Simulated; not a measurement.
# GaRu2Ce, a composed functional: a self-consistent calculation at fixed positions

Program: an electronic-structure code (development build), plane waves with its own PAW datasets. The system is an isolated atom, molecule or cluster in a periodic box.

## Input

Lengths are in Å, energies in eV and positions fractional. Keys for the starting density, mixing and convergence are left out.

```yaml
crystal:
  lattice:
    - [15.075819, 0.0, 0.0]
    - [0.0, 15.075819, 0.0]
    - [0.0, 0.0, 15.075819]
  atoms:
    - { symbol: Ga, position: [0.5, 0.5, 0.5] }
    - { symbol: Ru, position: [0.620385956, 0.586925834, 0.409094702] }
    - { symbol: Ru, position: [0.413074166, 0.379614044, 0.409094702] }
    - { symbol: Ce, position: [0.620385956, 0.586925834, 0.636471636] }
kpoints:
  mp_grid: { grid: [1, 1, 1], shift: [0.0, 0.0, 0.0] }
magnetization:
  spin_polarized: false
scf:
  occupations: { method: fermi_dirac }
  lower_state_search: standard
hamiltonian:
  pseudopotentials: { kind: paw }
  xc: { exchange: r2scan, correlation: pbesol }
total_charge: -1
basis:
  ecutwfc: 500
```

## Result

- Free energy: -22176.7406 eV per cell, -5544.1851 eV per atom (its zero depends on the PAW datasets)
- Energy extrapolated to zero smearing: -22176.3317 eV per cell
- Valence electrons: 58
- k-points at the start of the run: 1
- Spin: not polarised

Electrons near each atom are the smooth valence density's integral over a sphere (radii in Å: Ga 1.40, Ru 1.40, Ce 1.40). The spheres may overlap, only waves up to 11 Å⁻¹ are summed, and the values aren't ionic charges.

| Atom | Electrons |
|---|---|
| Ga 1 | 11.84 |
| Ru 2 | 14.70 |
| Ru 3 | 14.69 |
| Ce 4 | 9.23 |

Long-wave Fourier components of the smooth valence density, as its integral over the cell times exp(-iG·r), in electrons:

| h k l | d, Å | Re | Im |
|---|---|---|---|
| 0 0 1 | 15.076 | -47.2 | -8.47 |
| 0 1 0 | 15.076 | -47.9 | 3.37 |
| 1 0 0 | 15.076 | -46.4 | 10.6 |
| 0 1 1 | 10.660 | 33.7 | 4.69 |
| 0 1 -1 | 10.660 | 45.1 | -7.80 |
| 1 0 1 | 10.660 | 34.2 | 0.21 |
| 1 0 -1 | 10.660 | 42.7 | -14.4 |
| 1 1 0 | 10.660 | 23.7 | -10.4 |
| 1 -1 0 | 10.660 | 53.7 | -8.73 |
| 1 1 1 | 8.704 | -13.5 | 4.09 |
| 1 1 -1 | 8.704 | -28.5 | 8.94 |
| 1 -1 1 | 8.704 | -45.8 | -1.55 |
| 1 -1 -1 | 8.704 | -42.3 | 15.0 |
| 0 0 2 | 7.538 | 23.3 | 17.1 |

This state isn't known to be the ground state.
